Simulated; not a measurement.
# Mo4Mg2, r2SCAN: a self-consistent calculation at fixed positions

Program: an electronic-structure code (development build), plane waves with its own PAW datasets. The cell is a known structure type with other elements put in, then strained and with its atoms displaced. It was generated, and needn't be a real material.

## Input

Lengths are in Å, energies in eV and positions fractional. Keys for the starting density, mixing and convergence are left out.

```yaml
crystal:
  lattice:
    - [-3.058908, 3.047832, 2.584201]
    - [3.071302, -3.054729, 2.606783]
    - [3.030253, 3.026075, -2.592275]
  atoms:
    - { symbol: Mo, position: [0.67019, 0.17081, 0.838726] }
    - { symbol: Mo, position: [0.161107, 0.317041, 0.482159] }
    - { symbol: Mo, position: [0.335899, 0.840498, 0.163828] }
    - { symbol: Mo, position: [0.803624, 0.652551, 0.489433] }
    - { symbol: Mg, position: [0.242708, 0.234977, 0.978821] }
    - { symbol: Mg, position: [0.785732, 0.764173, 0.989201] }
kpoints:
  mp_grid: { grid: [5, 5, 4], shift: [0.0, 0.5, 0.5] }
magnetization:
  spin_polarized: false
scf:
  occupations: { method: fermi_dirac }
  lower_state_search: "off"
hamiltonian:
  pseudopotentials: { kind: paw }
  xc: r2scan
basis:
  ecutwfc: 500
```

## Result

- Free energy: -23716.6824 eV per cell, -3952.7804 eV per atom (its zero depends on the PAW datasets)
- Energy extrapolated to zero smearing: -23716.6070 eV per cell
- Valence electrons: 76
- k-points at the start of the run: 50
- Spin: not polarised

Electrons near each atom are the smooth valence density's integral over a sphere (radii in Å: Mo 1.40, Mg 1.40). The spheres may overlap, only waves up to 11 Å⁻¹ are summed, and the values aren't ionic charges.

| Atom | Electrons |
|---|---|
| Mo 1 | 12.54 |
| Mo 2 | 12.53 |
| Mo 3 | 12.51 |
| Mo 4 | 12.56 |
| Mg 5 | 10.02 |
| Mg 6 | 10.06 |

Long-wave Fourier components of the smooth valence density, as its integral over the cell times exp(-iG·r), in electrons:

| h k l | d, Å | Re | Im |
|---|---|---|---|
| 1 -1 0 | 4.325 | 7.61 | -1.70 |
| 0 0 1 | 4.284 | 6.70 | -0.27 |
| 0 1 0 | 3.963 | 1.81 | -1.28 |
| 0 1 -1 | 3.951 | 1.85 | 0.21 |
| 1 0 -1 | 3.944 | 2.97 | -0.58 |
| 1 0 0 | 3.941 | 0.86 | 0.94 |
| 1 -1 -1 | 3.051 | -3.10 | -2.27 |
| 1 -1 1 | 3.037 | -2.55 | -0.86 |
| 1 1 -1 | 2.595 | 12.8 | 3.33 |
| 1 -2 0 | 2.426 | -17.1 | 0.58 |
| 1 -2 1 | 2.420 | 17.2 | 0.34 |
| 2 -1 -1 | 2.415 | -15.4 | -0.96 |
| 2 -1 0 | 2.411 | 19.2 | 1.02 |
| 0 1 1 | 2.409 | 18.5 | 0.65 |

This state isn't known to be the ground state.
